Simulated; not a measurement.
# Gd2S4Rb2, PBE: a self-consistent calculation at fixed positions

Program: an electronic-structure code (development build), plane waves with its own PAW datasets. The cell matches entry 4030796 of the Crystallography Open Database, at 1.042 times its volume per atom.

## Input

Lengths are in Å, energies in eV and positions fractional. Keys for the starting density, mixing and convergence are left out.

```yaml
crystal:
  lattice:
    - [4.16617756, 2.405334, 15.47533243]
    - [-2.08308878, 1.202667, 7.73766621]
    - [0.0, -2.40534413, 7.73766621]
  atoms:
    - { symbol: Gd, position: [0.25, 0.5, 0.5], spin: 7.0 }
    - { symbol: Gd, position: [0.75, 0.5, 0.5], spin: -7.0 }
    - { symbol: S, position: [0.116, 0.232, 0.232] }
    - { symbol: S, position: [0.616, 0.232, 0.232] }
    - { symbol: S, position: [0.384, 0.768, 0.768] }
    - { symbol: S, position: [0.884, 0.768, 0.768] }
    - { symbol: Rb, position: [0.0, 0.0, 0.0] }
    - { symbol: Rb, position: [0.5, 0.0, 0.0] }
kpoints:
  mp_grid: { grid: [3, 5, 5], shift: [0.0, 0.0, 0.0] }
magnetization:
  spin_polarized: true
scf:
  occupations: { method: fermi_dirac, width: 0.1124 }
hamiltonian:
  pseudopotentials: { kind: paw }
  xc: pbe
basis:
  ecutwfc: 420
```

## Result

- Free energy: -28822.2979 eV per cell, -3602.7872 eV per atom (its zero depends on the PAW datasets)
- Energy extrapolated to zero smearing: -28822.2974 eV per cell
- Valence electrons: 78
- k-points at the start of the run: 24
- Spin: collinear
- Total spin moment of the cell: about 0.0 μB

Electrons near each atom are the smooth valence density's integral over a sphere (radii in Å: Gd 1.40, S 1.32, Rb 1.40). The spheres may overlap, only waves up to 11 Å⁻¹ are summed, and the values aren't ionic charges. The spin moments are the program's own, from other spheres that don't overlap.

| Atom | Electrons | Spin moment, μB |
|---|---|---|
| Gd 1 | 15.60 | 6.90 |
| Gd 2 | 15.60 | -6.90 |
| S 3 | 5.35 | 0.00 |
| S 4 | 5.35 | 0.00 |
| S 5 | 5.35 | 0.00 |
| S 6 | 5.35 | 0.00 |
| Rb 7 | 7.47 | 0.00 |
| Rb 8 | 7.47 | 0.00 |

Long-wave Fourier components of the smooth valence density, as its integral over the cell times exp(-iG·r), in electrons:

| h k l | d, Å | Re | Im |
|---|---|---|---|
| 2 1 1 | 7.738 | -24.1 | 0.00 |
| 4 2 2 | 3.869 | 23.8 | 0.00 |
| 2 0 0 | 3.565 | -11.8 | 0.00 |
| 0 0 1 | 3.565 | -11.8 | 0.00 |
| 0 1 0 | 3.565 | -11.8 | 0.00 |
| 0 1 1 | 3.445 | 19.9 | 0.00 |
| 2 1 0 | 3.445 | 19.9 | 0.00 |
| 2 0 1 | 3.445 | 19.9 | 0.00 |
| 4 1 1 | 3.064 | 39.8 | 0.00 |
| 2 1 2 | 3.064 | 39.8 | 0.00 |
| 2 2 1 | 3.064 | 39.8 | 0.00 |
| 2 2 2 | 2.849 | -6.87 | 0.00 |
| 4 2 1 | 2.849 | -6.87 | 0.00 |
| 4 1 2 | 2.849 | -6.87 | 0.00 |

This state isn't known to be the ground state.
